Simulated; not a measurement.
# Pd4Sn4, r2SCAN0: a self-consistent calculation at fixed positions

Program: an electronic-structure code (development build), plane waves with its own PAW datasets. The cell is a known structure type with other elements put in, at an estimated volume. It was generated, and needn't be a real material.

## Input

Lengths are in Å, energies in eV and positions fractional. Keys for the starting density, mixing and convergence are left out.

```yaml
crystal:
  lattice:
    - [5.311881, 0.0, 0.0]
    - [0.0, 5.311881, 0.0]
    - [0.0, 0.0, 5.311881]
  atoms:
    - { symbol: Pd, position: [0.3924, 0.3924, 0.3924] }
    - { symbol: Pd, position: [0.1076, 0.6076, 0.8924] }
    - { symbol: Pd, position: [0.8924, 0.1076, 0.6076] }
    - { symbol: Pd, position: [0.6076, 0.8924, 0.1076] }
    - { symbol: Sn, position: [0.09295, 0.09295, 0.09295] }
    - { symbol: Sn, position: [0.40705, 0.90705, 0.59295] }
    - { symbol: Sn, position: [0.59295, 0.40705, 0.90705] }
    - { symbol: Sn, position: [0.90705, 0.59295, 0.40705] }
kpoints:
  mp_grid: { grid: [2, 2, 2], shift: [0, 0, 0] }
magnetization:
  spin_polarized: false
scf:
  occupations: { method: fermi_dirac }
hamiltonian:
  pseudopotentials: { kind: paw }
  xc: r2scan0
basis:
  ecutwfc: 500
```

## Result

The hybrid ran on the mesh above. Its free energy and density were then corrected to a 4×4×4 mesh, by adding the change that an r2SCAN run showed between the two meshes.

- Free energy: -52096.0506 eV per cell, -6512.0063 eV per atom (its zero depends on the PAW datasets)
- Valence electrons: 128
- k-points at the start of the run: 4
- Spin: not polarised

Electrons near each atom are the smooth valence density's integral over a sphere (radii in Å: Pd 1.40, Sn 1.40). The spheres may overlap, only waves up to 11 Å⁻¹ are summed, and the values aren't ionic charges.

| Atom | Electrons |
|---|---|
| Pd 1 | 17.36 |
| Pd 2 | 17.36 |
| Pd 3 | 17.36 |
| Pd 4 | 17.36 |
| Sn 5 | 12.25 |
| Sn 6 | 12.25 |
| Sn 7 | 12.25 |
| Sn 8 | 12.25 |

Long-wave Fourier components of the smooth valence density, as the integral over the cell of the density times exp(-iG·r), in electrons:

| h k l | d, Å | Re | Im |
|---|---|---|---|
| 0 1 1 | 3.756 | 0.00 | 8.86 |
| 0 1 -1 | 3.756 | 0.00 | 8.86 |
| 1 0 1 | 3.756 | 0.00 | 8.86 |
| 1 0 -1 | 3.756 | 0.00 | -8.86 |
| 1 1 0 | 3.756 | 0.00 | 8.86 |
| 1 -1 0 | 3.756 | 0.00 | 8.86 |
| 1 1 1 | 3.067 | -3.38 | 17.2 |
| 1 1 -1 | 3.067 | -3.38 | -17.2 |
| 1 -1 1 | 3.067 | -3.38 | -17.2 |
| 1 -1 -1 | 3.067 | -3.38 | 17.2 |
| 0 0 2 | 2.656 | 20.5 | 0.00 |
| 0 2 0 | 2.656 | 20.5 | 0.00 |
| 2 0 0 | 2.656 | 20.5 | 0.00 |
| 0 1 2 | 2.376 | 0.00 | -48.2 |

This state isn't known to be the ground state.
